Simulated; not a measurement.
# F6KRb2Bi, r2SCAN: a self-consistent calculation at fixed positions

Program: an electronic-structure code (development build), plane waves with its own PAW datasets. The cell is disordered. It was generated, and needn't be a real material.

## Input

Lengths are in Å, energies in eV and positions fractional. Keys for the starting density, mixing and convergence are left out.

```yaml
crystal:
  lattice:
    - [6.661504, 1.405087, 1.183296]
    - [0.419836, 5.141919, -0.486394]
    - [0.991062, -0.02292, 6.554767]
  atoms:
    - { symbol: F, position: [0.444271, 0.868742, 0.469689] }
    - { symbol: F, position: [0.28189, 0.605485, 0.900011] }
    - { symbol: F, position: [0.018071, 0.146547, 0.083951] }
    - { symbol: F, position: [0.447678, 0.729347, 0.700342] }
    - { symbol: F, position: [0.199862, 0.885461, 0.370118] }
    - { symbol: F, position: [0.514961, 0.967338, 0.853976] }
    - { symbol: K, position: [0.139715, 0.339071, 0.657072] }
    - { symbol: Rb, position: [0.727837, 0.157251, 0.496394] }
    - { symbol: Rb, position: [0.600536, 0.536809, 0.070296] }
    - { symbol: Bi, position: [0.065702, 0.544188, 0.227966] }
kpoints:
  mp_grid: { grid: [3, 4, 3], shift: [0.5, 0.5, 0.5] }
magnetization:
  spin_polarized: false
scf:
  occupations: { method: fermi_dirac, width: 0.0105 }
  lower_state_search: "off"
hamiltonian:
  pseudopotentials: { kind: paw }
  xc: r2scan
basis:
  ecutwfc: 500
```

## Result

- Free energy: -25364.4566 eV per cell, -2536.4457 eV per atom (its zero depends on the PAW datasets)
- Energy extrapolated to zero smearing: -25364.4532 eV per cell
- Valence electrons: 84
- k-points at the start of the run: 18
- Spin: not polarised

Electrons near each atom are the smooth valence density's integral over a sphere (radii in Å: F 0.96, K 1.40, Rb 1.40, Bi 1.40). The spheres may overlap, only waves up to 11 Å⁻¹ are summed, and the values aren't ionic charges.

| Atom | Electrons |
|---|---|
| F 1 | 6.63 |
| F 2 | 6.65 |
| F 3 | 6.67 |
| F 4 | 6.58 |
| F 5 | 6.67 |
| F 6 | 6.64 |
| K 7 | 7.84 |
| Rb 8 | 7.48 |
| Rb 9 | 7.48 |
| Bi 10 | 12.64 |

Long-wave Fourier components of the smooth valence density, as its integral over the cell times exp(-iG·r), in electrons:

| h k l | d, Å | Re | Im |
|---|---|---|---|
| 1 0 0 | 6.248 | -2.52 | -17.1 |
| 0 0 1 | 6.192 | -0.91 | -3.36 |
| 1 0 1 | 5.448 | 3.82 | -19.2 |
| 0 1 0 | 4.915 | -3.29 | 8.95 |
| 1 1 0 | 4.610 | 1.08 | -11.5 |
| 0 1 -1 | 4.244 | -12.0 | -4.80 |
| 1 1 1 | 3.861 | 4.36 | -2.15 |
| 1 0 -1 | 3.787 | 1.09 | 19.3 |
| 1 1 -1 | 3.553 | -0.17 | 5.45 |
| 0 1 1 | 3.548 | -10.8 | 2.63 |
| 1 -1 1 | 3.469 | -3.81 | 3.53 |
| 1 -1 0 | 3.391 | -19.5 | 20.6 |
| 2 0 1 | 3.287 | -0.96 | -4.50 |
| 1 0 2 | 3.263 | -2.09 | -2.06 |

This state isn't known to be the ground state.
